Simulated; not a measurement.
# N2Sr8H2, PBE: a self-consistent calculation at fixed positions

Program: an electronic-structure code (development build), plane waves with its own PAW datasets. The cell is a known structure type with other elements put in, at an estimated volume. It was generated, and needn't be a real material.

## Input

Lengths are in Å, energies in eV and positions fractional. Keys for the starting density, mixing and convergence are left out.

```yaml
crystal:
  lattice:
    - [0.0, 6.446354, 0.0]
    - [6.446354, 0.0, 0.0]
    - [3.223177, 3.223177, -6.528247]
  atoms:
    - { symbol: "N", position: [0.875, 0.625, 0.75] }
    - { symbol: "N", position: [0.125, 0.375, 0.25] }
    - { symbol: Sr, position: [0.8263, 0.9759, 0.4362] }
    - { symbol: Sr, position: [0.4759, 0.7375, 0.9362] }
    - { symbol: Sr, position: [0.2375, 0.5879, 0.4362] }
    - { symbol: Sr, position: [0.0879, 0.3263, 0.9362] }
    - { symbol: Sr, position: [0.1737, 0.0241, 0.5638] }
    - { symbol: Sr, position: [0.5241, 0.2625, 0.0638] }
    - { symbol: Sr, position: [0.7625, 0.4121, 0.5638] }
    - { symbol: Sr, position: [0.9121, 0.6737, 0.0638] }
    - { symbol: H, position: [0.375, 0.125, 0.75] }
    - { symbol: H, position: [0.625, 0.875, 0.25] }
kpoints:
  mp_grid: { grid: [3, 3, 3], shift: [0.0, 0.0, 0.0] }
magnetization:
  spin_polarized: false
scf:
  occupations: { method: fermi_dirac }
  lower_state_search: "off"
hamiltonian:
  pseudopotentials: { kind: paw }
  xc: pbe
basis:
  ecutwfc: 420
```

## Result

- Free energy: -29151.5215 eV per cell, -2429.2935 eV per atom (its zero depends on the PAW datasets)
- Energy extrapolated to zero smearing: -29151.4007 eV per cell
- Valence electrons: 92
- k-points at the start of the run: 6
- Spin: not polarised

Electrons near each atom are the smooth valence density's integral over a sphere (radii in Å: N 1.02, Sr 1.40, H 0.66). The spheres may overlap, only waves up to 11 Å⁻¹ are summed, and the values aren't ionic charges.

| Atom | Electrons |
|---|---|
| N 1 | 4.68 |
| N 2 | 4.68 |
| Sr 3 | 8.19 |
| Sr 4 | 8.19 |
| Sr 5 | 8.19 |
| Sr 6 | 8.19 |
| Sr 7 | 8.19 |
| Sr 8 | 8.19 |
| Sr 9 | 8.19 |
| Sr 10 | 8.19 |
| H 11 | 0.61 |
| H 12 | 0.61 |

Long-wave Fourier components of the smooth valence density, as its integral over the cell times exp(-iG·r), in electrons:

| h k l | d, Å | Re | Im |
|---|---|---|---|
| 0 1 0 | 5.780 | -11.5 | 0.00 |
| 0 1 1 | 5.780 | -11.5 | 0.00 |
| 1 0 0 | 5.780 | 11.5 | 0.00 |
| 1 0 1 | 5.780 | -11.5 | 0.00 |
| 1 1 0 | 3.737 | -7.82 | 0.00 |
| 1 1 2 | 3.737 | 7.82 | 0.00 |
| 1 -1 1 | 3.737 | 7.82 | 0.00 |
| 1 -1 -1 | 3.737 | -7.82 | 0.00 |
| 0 1 2 | 3.607 | -4.81 | 0.00 |
| 0 1 -1 | 3.607 | -4.81 | 0.00 |
| 1 0 2 | 3.607 | 4.81 | 0.00 |
| 1 0 -1 | 3.607 | -4.81 | 0.00 |
| 0 0 2 | 3.264 | 18.7 | 0.00 |
| 0 2 1 | 3.223 | -22.6 | 0.00 |

This state isn't known to be the ground state.
